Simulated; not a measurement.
# F6CrHgGe, r2SCAN: a self-consistent calculation at fixed positions

Program: an electronic-structure code (development build), plane waves with its own PAW datasets. The cell is a crystal's, with a point defect. It was generated, and needn't be a real material.

## Input

Lengths are in Å, energies in eV and positions fractional. Keys for the starting density, mixing and convergence are left out.

```yaml
crystal:
  lattice:
    - [5.610903, -0.091948, 0.135264]
    - [-2.88508, 4.502946, 0.033872]
    - [0.178511, -2.86263, 4.984419]
  atoms:
    - { symbol: F, position: [0.191583, 0.833184, 0.806308] }
    - { symbol: F, position: [0.950831, 0.17367, 0.778518] }
    - { symbol: F, position: [0.611882, 0.53195, 0.793771] }
    - { symbol: F, position: [0.794374, 0.188819, 0.222796] }
    - { symbol: F, position: [0.115949, 0.840916, 0.207359] }
    - { symbol: F, position: [0.393475, 0.439994, 0.19818] }
    - { symbol: Cr, position: [0.021851, 0.026949, 0.964865] }
    - { symbol: Hg, position: [0.552101, 0.024272, 0.482231] }
    - { symbol: Ge, position: [0.449941, 0.664046, 0.007396] }
kpoints:
  mp_grid: { grid: [4, 5, 4], shift: [0.0, 0.0, 0.0] }
magnetization:
  spin_polarized: false
scf:
  occupations: { method: tetrahedron }
  lower_state_search: "off"
hamiltonian:
  pseudopotentials: { kind: paw }
  xc: r2scan
basis:
  ecutwfc: 500
```

## Result

- Free energy: -26366.6878 eV per cell, -2929.6320 eV per atom (its zero depends on the PAW datasets)
- Valence electrons: 90
- k-points at the start of the run: 42
- Spin: not polarised

Electrons near each atom are the smooth valence density's integral over a sphere (radii in Å: F 0.96, Cr 1.40, Hg 1.40, Ge 1.40). The spheres may overlap, only waves up to 11 Å⁻¹ are summed, and the values aren't ionic charges.

| Atom | Electrons |
|---|---|
| F 1 | 6.76 |
| F 2 | 6.76 |
| F 3 | 6.89 |
| F 4 | 6.76 |
| F 5 | 6.68 |
| F 6 | 6.80 |
| Cr 7 | 14.60 |
| Hg 8 | 18.60 |
| Ge 9 | 14.25 |

Long-wave Fourier components of the smooth valence density, as its integral over the cell times exp(-iG·r), in electrons:

| h k l | d, Å | Re | Im |
|---|---|---|---|
| 0 0 1 | 5.044 | 16.7 | -0.16 |
| 1 -1 0 | 4.569 | 0.59 | 11.9 |
| 1 0 0 | 4.545 | -9.62 | -2.06 |
| 0 1 -1 | 4.219 | -7.96 | 10.2 |
| 1 -1 1 | 4.100 | 30.4 | 13.2 |
| 0 1 0 | 3.915 | 19.6 | 3.72 |
| 1 0 -1 | 3.861 | 15.7 | -17.4 |
| 1 0 1 | 3.038 | 11.0 | -4.56 |
| 1 -1 -1 | 2.950 | 22.7 | 0.11 |
| 0 1 -2 | 2.820 | 15.0 | -0.49 |
| 2 -1 0 | 2.801 | 1.16 | -14.9 |
| 1 -2 1 | 2.662 | 8.62 | -1.23 |
| 1 -1 2 | 2.585 | -0.79 | 11.8 |
| 1 1 -1 | 2.584 | 15.4 | -15.0 |

This state isn't known to be the ground state.
